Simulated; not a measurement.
# Ag4O4, a composed functional: a self-consistent calculation at fixed positions

Program: an electronic-structure code (development build), plane waves with its own PAW datasets. The cell is strained, with displaced atoms. It was generated, and needn't be a real material.

## Input

Lengths are in Å, energies in eV and positions fractional. Keys for the starting density, mixing and convergence are left out.

```yaml
crystal:
  lattice:
    - [5.80514, -0.054147, 0.059288]
    - [-0.032181, 3.33999, 0.035485]
    - [-1.586054, 0.068759, 5.151655]
  atoms:
    - { symbol: Ag, position: [0.959806, 0.021408, 0.007141] }
    - { symbol: Ag, position: [0.988566, 0.512087, 0.493064] }
    - { symbol: Ag, position: [0.539078, 0.953639, 0.511546] }
    - { symbol: Ag, position: [0.498816, 0.479989, 0.036425] }
    - { symbol: O, position: [0.254835, 0.343437, 0.222485] }
    - { symbol: O, position: [0.736036, 0.781344, 0.260108] }
    - { symbol: O, position: [0.694111, 0.604685, 0.777481] }
    - { symbol: O, position: [0.328854, 0.151884, 0.782647] }
kpoints:
  mp_grid: { grid: [2, 4, 2], shift: [0, 0, 0] }
magnetization:
  spin_polarized: false
scf:
  occupations: { method: fermi_dirac, width: 0.031 }
hamiltonian:
  pseudopotentials: { kind: paw }
  xc:
    exchange: pbe
    correlation: pbe
    exx: { coeff: 0.282, omega: 0.32 }
basis:
  ecutwfc: 420
```

## Result

The hybrid ran on the mesh above. Its free energy and density were then corrected to a 3×5×4 mesh, by adding the change that a PBE run showed between the two meshes.

- Free energy: -32631.2615 eV per cell, -4078.9077 eV per atom (its zero depends on the PAW datasets)
- Valence electrons: 100
- k-points at the start of the run: 12
- Spin: not polarised

Electrons near each atom are the smooth valence density's integral over a sphere (radii in Å: Ag 1.40, O 0.95). The spheres may overlap, only waves up to 11 Å⁻¹ are summed, and the values aren't ionic charges.

| Atom | Electrons |
|---|---|
| Ag 1 | 18.13 |
| Ag 2 | 18.29 |
| Ag 3 | 18.34 |
| Ag 4 | 19.02 |
| O 5 | 5.60 |
| O 6 | 5.83 |
| O 7 | 5.70 |
| O 8 | 5.63 |

Long-wave Fourier components of the smooth valence density, as its integral over the cell times exp(-iG·r), in electrons:

| h k l | d, Å | Re | Im |
|---|---|---|---|
| 1 0 0 | 5.565 | -5.06 | 9.48 |
| 0 0 1 | 5.167 | 2.25 | -4.04 |
| 1 0 -1 | 4.473 | -0.96 | 0.13 |
| 1 0 1 | 3.342 | -1.51 | -4.48 |
| 0 1 0 | 3.339 | -3.17 | 1.08 |
| 1 -1 0 | 2.878 | 14.0 | 4.94 |
| 1 1 0 | 2.848 | -13.4 | 0.89 |
| 0 1 1 | 2.832 | 1.51 | -4.43 |
| 2 0 -1 | 2.805 | -1.24 | 10.2 |
| 2 0 0 | 2.783 | 30.6 | 2.47 |
| 0 1 -1 | 2.778 | -0.29 | -12.4 |
| 1 -1 -1 | 2.712 | 36.3 | 3.52 |
| 1 0 -2 | 2.648 | 6.04 | 0.43 |
| 1 1 -1 | 2.640 | 36.1 | 4.10 |

This state isn't known to be the ground state.
